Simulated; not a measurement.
# Ru4Pr4Si4, r2SCAN: a self-consistent calculation at fixed positions

Program: an electronic-structure code (development build), plane waves with its own PAW datasets. The cell matches entry 1536472 of the Crystallography Open Database, at 0.989 times its volume per atom.

## Input

Lengths are in Å, energies in eV and positions fractional. Keys for the starting density, mixing and convergence are left out.

```yaml
crystal:
  lattice:
    - [4.17654273, 4.17654273, 0.0]
    - [4.17654273, -4.17654273, 0.0]
    - [0.0, 0.0, 6.85463119]
  atoms:
    - { symbol: Ru, position: [0.0, 0.75, 0.0] }
    - { symbol: Ru, position: [0.5, 0.25, 0.0] }
    - { symbol: Ru, position: [0.0, 0.25, 0.0] }
    - { symbol: Ru, position: [0.5, 0.75, 0.0] }
    - { symbol: Pr, position: [0.25, 0.0, 0.676] }
    - { symbol: Pr, position: [0.75, 0.5, 0.676] }
    - { symbol: Pr, position: [0.25, 0.5, 0.324] }
    - { symbol: Pr, position: [0.75, 0.0, 0.324] }
    - { symbol: Si, position: [0.25, 0.0, 0.173] }
    - { symbol: Si, position: [0.75, 0.5, 0.173] }
    - { symbol: Si, position: [0.25, 0.5, 0.827] }
    - { symbol: Si, position: [0.75, 0.0, 0.827] }
kpoints:
  mp_grid: { grid: [3, 3, 3], shift: [0.0, 0.0, 0.0] }
magnetization:
  spin_polarized: true
scf:
  occupations: { method: fermi_dirac }
hamiltonian:
  pseudopotentials: { kind: paw }
  xc: r2scan
basis:
  ecutwfc: 500
```

## Result

- Free energy: -53924.1100 eV per cell, -4493.6758 eV per atom (its zero depends on the PAW datasets)
- Energy extrapolated to zero smearing: -53923.8706 eV per cell
- Valence electrons: 132
- k-points at the start of the run: 14 (the crystal's symmetry wasn't imposed)
- Spin: collinear
- Total spin moment of the cell: about 10.7 μB

Electrons near each atom are the smooth valence density's integral over a sphere (radii in Å: Ru 1.40, Pr 1.40, Si 1.40). The spheres may overlap, only waves up to 11 Å⁻¹ are summed, and the values aren't ionic charges. The spin moments are the program's own, from other spheres that don't overlap.

| Atom | Electrons | Spin moment, μB |
|---|---|---|
| Ru 1 | 15.54 | -0.05 |
| Ru 2 | 15.54 | -0.05 |
| Ru 3 | 15.54 | -0.05 |
| Ru 4 | 15.54 | -0.05 |
| Pr 5 | 10.51 | 2.30 |
| Pr 6 | 10.51 | 2.30 |
| Pr 7 | 10.51 | 2.30 |
| Pr 8 | 10.51 | 2.30 |
| Si 9 | 3.89 | -0.01 |
| Si 10 | 3.89 | -0.01 |
| Si 11 | 3.89 | -0.01 |
| Si 12 | 3.89 | -0.01 |

Long-wave Fourier components of the smooth valence density, as its integral over the cell times exp(-iG·r), in electrons:

| h k l | d, Å | Re | Im |
|---|---|---|---|
| 0 0 1 | 6.855 | 44.6 | 0.00 |
| 1 1 1 | 3.567 | 19.1 | 0.00 |
| 1 1 -1 | 3.567 | -19.1 | 0.00 |
| 1 -1 1 | 3.567 | 19.1 | 0.00 |
| 1 -1 -1 | 3.567 | -19.1 | 0.00 |
| 0 0 2 | 3.427 | 23.4 | 0.00 |
| 0 2 0 | 2.953 | -11.9 | 0.00 |
| 2 0 0 | 2.953 | 11.9 | 0.00 |
| 0 2 1 | 2.712 | -42.4 | 0.00 |
| 0 2 -1 | 2.712 | -42.4 | 0.00 |
| 2 0 1 | 2.712 | 42.4 | 0.00 |
| 2 0 -1 | 2.712 | 42.4 | 0.00 |
| 1 1 2 | 2.649 | -17.0 | 0.00 |
| 1 1 -2 | 2.649 | 17.0 | 0.00 |

This state isn't known to be the ground state. An open f shell has many self-consistent states, and a run often ends in a higher one.
